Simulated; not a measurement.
# VO2Li, a composed functional +U: a self-consistent calculation at fixed positions

Program: an electronic-structure code (development build), plane waves with its own PAW datasets. The cell matches entry 1529719 of the Crystallography Open Database, at 1.047 times its volume per atom.

## Input

Lengths are in Å, energies in eV and positions fractional. Keys for the starting density, mixing and convergence are left out.

```yaml
crystal:
  lattice:
    - [1.44049318, 0.8316712, 5.00029286]
    - [-1.44049318, 0.8316712, 5.00029286]
    - [0.0, -1.6633424, 5.00029286]
  atoms:
    - { symbol: V, position: [0.5, 0.5, 0.5] }
    - { symbol: O, position: [0.2418, 0.2418, 0.2418] }
    - { symbol: O, position: [0.7582, 0.7582, 0.7582] }
    - { symbol: Li, position: [0.0, 0.0, 0.0] }
kpoints:
  mp_grid: { grid: [7, 7, 7], shift: [0.0, 0.0, 0.0] }
magnetization:
  spin_polarized: false
scf:
  occupations: { method: fermi_dirac }
  lower_state_search: "off"
hamiltonian:
  pseudopotentials: { kind: paw }
  xc:
    exchange: { pbe: { weight: 1.0, kappa: 0.77, mu: 0.2335 } }
    correlation: pbe
  hubbard:
    projectors: all-electron-ortho-atomic
    sites: [{ species: V, l: d, u_eff: 3.14 }]
basis:
  ecutwfc: 420
```

## Result

- Free energy: -4258.2881 eV per cell, -1064.5720 eV per atom (its zero depends on the PAW datasets)
- Energy extrapolated to zero smearing: -4258.2544 eV per cell
- Valence electrons: 28
- k-points at the start of the run: 44
- Spin: not polarised

Electrons near each atom are the smooth valence density's integral over a sphere (radii in Å: V 1.40, O 0.95, Li 1.40). The spheres may overlap, only waves up to 11 Å⁻¹ are summed, and the values aren't ionic charges.

| Atom | Electrons |
|---|---|
| V 1 | 13.01 |
| O 2 | 5.77 |
| O 3 | 5.77 |
| Li 4 | 3.19 |

Eigenvalues of the Hubbard occupation matrices (for one spin):

- V 1 3d: 0.24 0.24 0.24 0.51 0.51

Long-wave Fourier components of the smooth valence density, as its integral over the cell times exp(-iG·r), in electrons:

| h k l | d, Å | Re | Im |
|---|---|---|---|
| 1 1 1 | 5.000 | -10.0 | 0.00 |
| 2 2 2 | 2.500 | 1.38 | 0.00 |
| 0 1 0 | 2.461 | -4.97 | 0.00 |
| 1 0 0 | 2.461 | -4.97 | 0.00 |
| 0 0 1 | 2.461 | -4.97 | 0.00 |
| 1 1 0 | 2.368 | 1.06 | 0.00 |
| 0 1 1 | 2.368 | 1.06 | 0.00 |
| 1 0 1 | 2.368 | 1.06 | 0.00 |
| 1 2 1 | 2.077 | 13.7 | 0.00 |
| 2 1 1 | 2.077 | 13.7 | 0.00 |
| 1 1 2 | 2.077 | 13.7 | 0.00 |
| 2 2 1 | 1.918 | -2.56 | 0.00 |
| 1 2 2 | 1.918 | -2.56 | 0.00 |
| 2 1 2 | 1.918 | -2.56 | 0.00 |

This state isn't known to be the ground state.
